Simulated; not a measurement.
# Li2SeO6, a composed functional: a self-consistent calculation at fixed positions

Program: an electronic-structure code (development build), plane waves with its own PAW datasets. The cell is a crystal's, with a point defect. It was generated, and needn't be a real material.

## Input

Lengths are in Å, energies in eV and positions fractional. Keys for the starting density, mixing and convergence are left out.

```yaml
crystal:
  lattice:
    - [2.451999, 4.131625, -0.090887]
    - [-2.432917, 4.120608, -0.177234]
    - [0.076224, -2.8988, 4.696732]
  atoms:
    - { symbol: Li, position: [0.30738, 0.294246, 0.901331] }
    - { symbol: Li, position: [0.002473, 0.037501, 0.076569] }
    - { symbol: Se, position: [0.822454, 0.771352, 0.456033] }
    - { symbol: O, position: [0.860592, 0.608749, 0.715684] }
    - { symbol: O, position: [0.266669, 0.880674, 0.753373] }
    - { symbol: O, position: [0.63966, 0.217967, 0.716644] }
    - { symbol: O, position: [0.107064, 0.461755, 0.271493] }
    - { symbol: O, position: [0.73195, 0.083553, 0.241915] }
    - { symbol: O, position: [0.450848, 0.711319, 0.275949] }
kpoints:
  mp_grid: { grid: [5, 5, 4], shift: [0.5, 0.5, 0.5] }
magnetization:
  spin_polarized: false
scf:
  occupations: { method: fermi_dirac, width: 0.0128 }
  lower_state_search: "off"
hamiltonian:
  pseudopotentials: { kind: paw }
  xc: { exchange: { slater: 0.48, rpw86: 0.52 }, correlation: pbesol }
total_charge: 2
basis:
  ecutwfc: 420
```

## Result

- Free energy: -9205.1410 eV per cell, -1022.7934 eV per atom (its zero depends on the PAW datasets)
- Energy extrapolated to zero smearing: -9205.1371 eV per cell
- Valence electrons: 56
- k-points at the start of the run: 50
- Spin: not polarised

Electrons near each atom are the smooth valence density's integral over a sphere (radii in Å: Li 1.40, Se 1.40, O 0.95). The spheres may overlap, only waves up to 11 Å⁻¹ are summed, and the values aren't ionic charges.

| Atom | Electrons |
|---|---|
| Li 1 | 3.36 |
| Li 2 | 3.58 |
| Se 3 | 16.57 |
| O 4 | 5.27 |
| O 5 | 5.14 |
| O 6 | 5.20 |
| O 7 | 5.42 |
| O 8 | 5.17 |
| O 9 | 5.46 |

Long-wave Fourier components of the smooth valence density, as its integral over the cell times exp(-iG·r), in electrons:

| h k l | d, Å | Re | Im |
|---|---|---|---|
| 0 0 1 | 4.598 | -11.8 | -3.41 |
| 1 0 0 | 4.026 | 4.81 | 11.9 |
| 1 1 -1 | 4.019 | 6.56 | -7.94 |
| 0 1 0 | 3.939 | 2.12 | 12.2 |
| 0 1 -1 | 3.686 | -2.08 | -14.3 |
| 1 0 -1 | 3.598 | -5.31 | -10.4 |
| 1 1 0 | 3.440 | -7.90 | 8.19 |
| 1 1 -2 | 2.733 | -5.49 | 10.7 |
| 1 0 1 | 2.665 | -1.37 | -12.0 |
| 0 1 1 | 2.583 | 4.13 | -10.5 |
| 1 -1 0 | 2.441 | 1.51 | -0.88 |
| 2 1 -1 | 2.400 | 2.16 | 2.90 |
| 1 2 -1 | 2.387 | 1.19 | 4.68 |
| 0 1 -2 | 2.374 | 7.29 | 6.54 |

This state isn't known to be the ground state.
